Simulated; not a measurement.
# Mn2C2O6, r2SCAN: a self-consistent calculation at fixed positions

Program: an electronic-structure code (development build), plane waves with its own PAW datasets. The cell is strained, with displaced atoms. It was generated, and needn't be a real material.

## Input

Lengths are in Å, energies in eV and positions fractional. Keys for the starting density, mixing and convergence are left out.

```yaml
crystal:
  lattice:
    - [4.893043, 0.008104, -0.072744]
    - [-2.439504, 4.18575, -0.107839]
    - [-2.523638, 1.210664, 5.275105]
  atoms:
    - { symbol: Mn, position: [0.982896, 0.986057, 0.992462] }
    - { symbol: Mn, position: [0.499959, 0.483464, 0.522485] }
    - { symbol: C, position: [0.248391, 0.737849, 0.755929] }
    - { symbol: C, position: [0.752201, 0.234221, 0.253478] }
    - { symbol: O, position: [0.520949, 0.74749, 0.738111] }
    - { symbol: O, position: [0.253515, 0.009773, 0.760076] }
    - { symbol: O, position: [0.95875, 0.448526, 0.752499] }
    - { symbol: O, position: [0.461697, 0.235432, 0.248073] }
    - { symbol: O, position: [0.727089, 0.96178, 0.244209] }
    - { symbol: O, position: [0.019013, 0.512338, 0.243975] }
kpoints:
  mp_grid: { grid: [5, 5, 4], shift: [0.0, 0.0, 0.0] }
magnetization:
  spin_polarized: false
scf:
  occupations: { method: cold, width: 0.0109 }
  lower_state_search: "off"
hamiltonian:
  pseudopotentials: { kind: paw }
  xc: r2scan
basis:
  ecutwfc: 500
```

## Result

- Free energy: -11716.0349 eV per cell, -1171.6035 eV per atom (its zero depends on the PAW datasets)
- Energy extrapolated to zero smearing: -11716.0348 eV per cell
- Valence electrons: 74
- k-points at the start of the run: 51
- Spin: not polarised

Electrons near each atom are the smooth valence density's integral over a sphere (radii in Å: Mn 1.40, C 1.06, O 0.95). The spheres may overlap, only waves up to 11 Å⁻¹ are summed, and the values aren't ionic charges.

| Atom | Electrons |
|---|---|
| Mn 1 | 14.08 |
| Mn 2 | 14.11 |
| C 3 | 5.14 |
| C 4 | 5.36 |
| O 5 | 5.87 |
| O 6 | 5.89 |
| O 7 | 5.79 |
| O 8 | 5.79 |
| O 9 | 5.93 |
| O 10 | 5.87 |

Long-wave Fourier components of the smooth valence density, as its integral over the cell times exp(-iG·r), in electrons:

| h k l | d, Å | Re | Im |
|---|---|---|---|
| 0 0 1 | 5.276 | 0.66 | 2.34 |
| 0 1 0 | 4.114 | 0.59 | -0.53 |
| 1 -1 -1 | 4.068 | -0.42 | -1.03 |
| 1 0 0 | 4.023 | -0.86 | 1.37 |
| 1 0 -1 | 3.825 | 12.5 | 1.58 |
| 1 -1 0 | 3.737 | 10.4 | -0.05 |
| 0 1 1 | 3.597 | 11.8 | 0.24 |
| 0 1 -1 | 2.978 | 30.0 | 3.14 |
| 1 -1 -2 | 2.873 | 29.0 | 0.45 |
| 1 0 1 | 2.805 | 28.9 | 0.19 |
| 0 0 2 | 2.638 | -8.88 | -2.24 |
| 1 0 -2 | 2.610 | 0.15 | -3.22 |
| 1 -1 1 | 2.543 | 0.09 | 2.27 |
| 2 -1 -1 | 2.446 | 12.0 | 0.77 |

This state isn't known to be the ground state.
